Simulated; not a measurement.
# Sb26, r2SCAN: a self-consistent calculation at fixed positions

Program: an electronic-structure code (development build), plane waves with its own PAW datasets. The cell is a slab in vacuum. It was generated, and needn't be a real material.

## Input

Lengths are in Å, energies in eV and positions fractional. Keys for the starting density, mixing and convergence are left out.

```yaml
crystal:
  lattice:
    - [4.180372, 0.0, 0.0]
    - [-0.181901, 4.3561, 0.0]
    - [0.0, 0.0, 47.491248]
  atoms:
    - { symbol: Sb, position: [0.975994, 0.492875, 0.031284] }
    - { symbol: Sb, position: [0.515676, 0.080844, 0.091262] }
    - { symbol: Sb, position: [0.977438, 0.726418, 0.157572] }
    - { symbol: Sb, position: [0.50303, 0.317421, 0.223374] }
    - { symbol: Sb, position: [0.016097, 0.918564, 0.287558] }
    - { symbol: Sb, position: [0.522669, 0.547135, 0.349326] }
    - { symbol: Sb, position: [0.993133, 0.123282, 0.414854] }
    - { symbol: Sb, position: [0.517162, 0.733859, 0.477278] }
    - { symbol: Sb, position: [0.039812, 0.352963, 0.538437] }
    - { symbol: Sb, position: [0.484729, 0.968597, 0.606781] }
    - { symbol: Sb, position: [0.032298, 0.563307, 0.669124] }
    - { symbol: Sb, position: [0.506651, 0.171778, 0.733389] }
    - { symbol: Sb, position: [0.045202, 0.796483, 0.797836] }
    - { symbol: Sb, position: [0.491806, 0.11814, 0.035517] }
    - { symbol: Sb, position: [0.968961, 0.694347, 0.098956] }
    - { symbol: Sb, position: [0.517803, 0.328619, 0.163397] }
    - { symbol: Sb, position: [0.999809, 0.915828, 0.227898] }
    - { symbol: Sb, position: [0.516108, 0.548026, 0.294179] }
    - { symbol: Sb, position: [0.018381, 0.146855, 0.355247] }
    - { symbol: Sb, position: [0.509726, 0.753233, 0.419501] }
    - { symbol: Sb, position: [0.026965, 0.348127, 0.483315] }
    - { symbol: Sb, position: [0.519874, 0.968727, 0.545992] }
    - { symbol: Sb, position: [0.000481, 0.566894, 0.612751] }
    - { symbol: Sb, position: [0.546601, 0.16923, 0.677892] }
    - { symbol: Sb, position: [0.025564, 0.767301, 0.742284] }
    - { symbol: Sb, position: [0.523696, 0.397444, 0.806401] }
kpoints:
  mp_grid: { grid: [4, 4, 1], shift: [0.0, 0.5, 0.0] }
magnetization:
  spin_polarized: false
scf:
  occupations: { method: fermi_dirac }
  lower_state_search: "off"
hamiltonian:
  pseudopotentials: { kind: paw }
  xc: r2scan
basis:
  ecutwfc: 500
```

## Result

- Free energy: -168969.6863 eV per cell, -6498.8341 eV per atom (its zero depends on the PAW datasets)
- Energy extrapolated to zero smearing: -168969.5621 eV per cell
- Valence electrons: 390
- k-points at the start of the run: 8
- Spin: not polarised

Electrons near each atom are the smooth valence density's integral over a sphere (radii in Å: Sb 1.40). The spheres may overlap, only waves up to 11 Å⁻¹ are summed, and the values aren't ionic charges.

| Atom | Electrons |
|---|---|
| Sb 1 | 13.19 |
| Sb 2 | 13.27 |
| Sb 3 | 13.24 |
| Sb 4 | 13.18 |
| Sb 5 | 13.25 |
| Sb 6 | 13.27 |
| Sb 7 | 13.26 |
| Sb 8 | 13.25 |
| Sb 9 | 13.29 |
| Sb 10 | 13.17 |
| Sb 11 | 13.23 |
| Sb 12 | 13.22 |
| Sb 13 | 13.20 |
| Sb 14 | 13.28 |
| Sb 15 | 13.21 |
| Sb 16 | 13.20 |
| Sb 17 | 13.18 |
| Sb 18 | 13.32 |
| Sb 19 | 13.19 |
| Sb 20 | 13.29 |
| Sb 21 | 13.30 |
| Sb 22 | 13.19 |
| Sb 23 | 13.24 |
| Sb 24 | 13.26 |
| Sb 25 | 13.23 |
| Sb 26 | 13.10 |

Long-wave Fourier components of the smooth valence density, as its integral over the cell times exp(-iG·r), in electrons:

| h k l | d, Å | Re | Im |
|---|---|---|---|
| 0 0 1 | 47.491 | -65.1 | -37.8 |
| 0 0 2 | 23.746 | -32.1 | -54.3 |
| 0 0 3 | 15.830 | 0.24 | -53.8 |
| 0 0 4 | 11.873 | 17.8 | -31.3 |
| 0 0 5 | 9.498 | 9.96 | -11.0 |
| 0 0 6 | 7.915 | 3.29 | 0.36 |
| 0 0 7 | 6.785 | -16.5 | -9.11 |
| 0 0 8 | 5.936 | -13.5 | -19.1 |
| 0 0 9 | 5.277 | -2.96 | -19.0 |
| 0 0 10 | 4.749 | 8.50 | -25.4 |
| 0 1 0 | 4.356 | -2.42 | 1.96 |
| 0 1 1 | 4.338 | -1.76 | -4.94 |
| 0 1 -1 | 4.338 | -3.67 | -0.21 |
| 0 0 11 | 4.317 | 7.71 | 1.10 |

This state isn't known to be the ground state.
